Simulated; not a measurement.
# KBr, PBE: a self-consistent calculation at fixed positions

Program: an electronic-structure code (development build), plane waves with its own PAW datasets. The cell is a known structure type with other elements put in, then strained and with its atoms displaced. It was generated, and needn't be a real material.

## Input

Lengths are in Å, energies in eV and positions fractional. Keys for the starting density, mixing and convergence are left out.

```yaml
crystal:
  lattice:
    - [4.158011, -0.00748, -0.003773]
    - [-0.00748, 4.211748, 0.006571]
    - [-0.003773, 0.006571, 4.159881]
  atoms:
    - { symbol: K, position: [0.127656, 0.943987, 0.039224] }
    - { symbol: Br, position: [0.493642, 0.51053, 0.507983] }
kpoints:
  mp_grid: { grid: [4, 4, 4], shift: [0.5, 0.0, 0.5] }
magnetization:
  spin_polarized: false
scf:
  occupations: { method: fermi_dirac, width: 0.0333 }
  lower_state_search: "off"
hamiltonian:
  pseudopotentials: { kind: paw }
  xc: pbe
basis:
  ecutwfc: 420
```

## Result

- Free energy: -4324.2539 eV per cell, -2162.1270 eV per atom (its zero depends on the PAW datasets)
- Energy extrapolated to zero smearing: -4324.2539 eV per cell
- Valence electrons: 16
- k-points at the start of the run: 32
- Spin: not polarised

Electrons near each atom are the smooth valence density's integral over a sphere (radii in Å: K 1.40, Br 1.40). The spheres may overlap, only waves up to 11 Å⁻¹ are summed, and the values aren't ionic charges.

| Atom | Electrons |
|---|---|
| K 1 | 7.81 |
| Br 2 | 6.09 |

Long-wave Fourier components of the smooth valence density, as its integral over the cell times exp(-iG·r), in electrons:

| h k l | d, Å | Re | Im |
|---|---|---|---|
| 0 1 0 | 4.212 | 1.35 | 2.52 |
| 0 0 1 | 4.160 | 1.56 | -1.32 |
| 1 0 0 | 4.158 | -0.17 | -4.78 |
| 0 1 1 | 2.964 | 7.76 | 0.20 |
| 1 -1 0 | 2.964 | 4.82 | -4.27 |
| 0 1 -1 | 2.955 | 6.91 | 2.75 |
| 1 1 0 | 2.954 | 7.28 | -2.25 |
| 1 0 -1 | 2.943 | 6.98 | -2.37 |
| 1 0 1 | 2.938 | 5.24 | -4.32 |
| 1 -1 -1 | 2.418 | 0.87 | -3.43 |
| 1 -1 1 | 2.410 | -0.91 | -4.06 |
| 1 1 1 | 2.409 | 1.46 | -2.44 |
| 1 1 -1 | 2.407 | 2.30 | -0.85 |
| 0 2 0 | 2.106 | 3.40 | 1.95 |

This state isn't known to be the ground state.
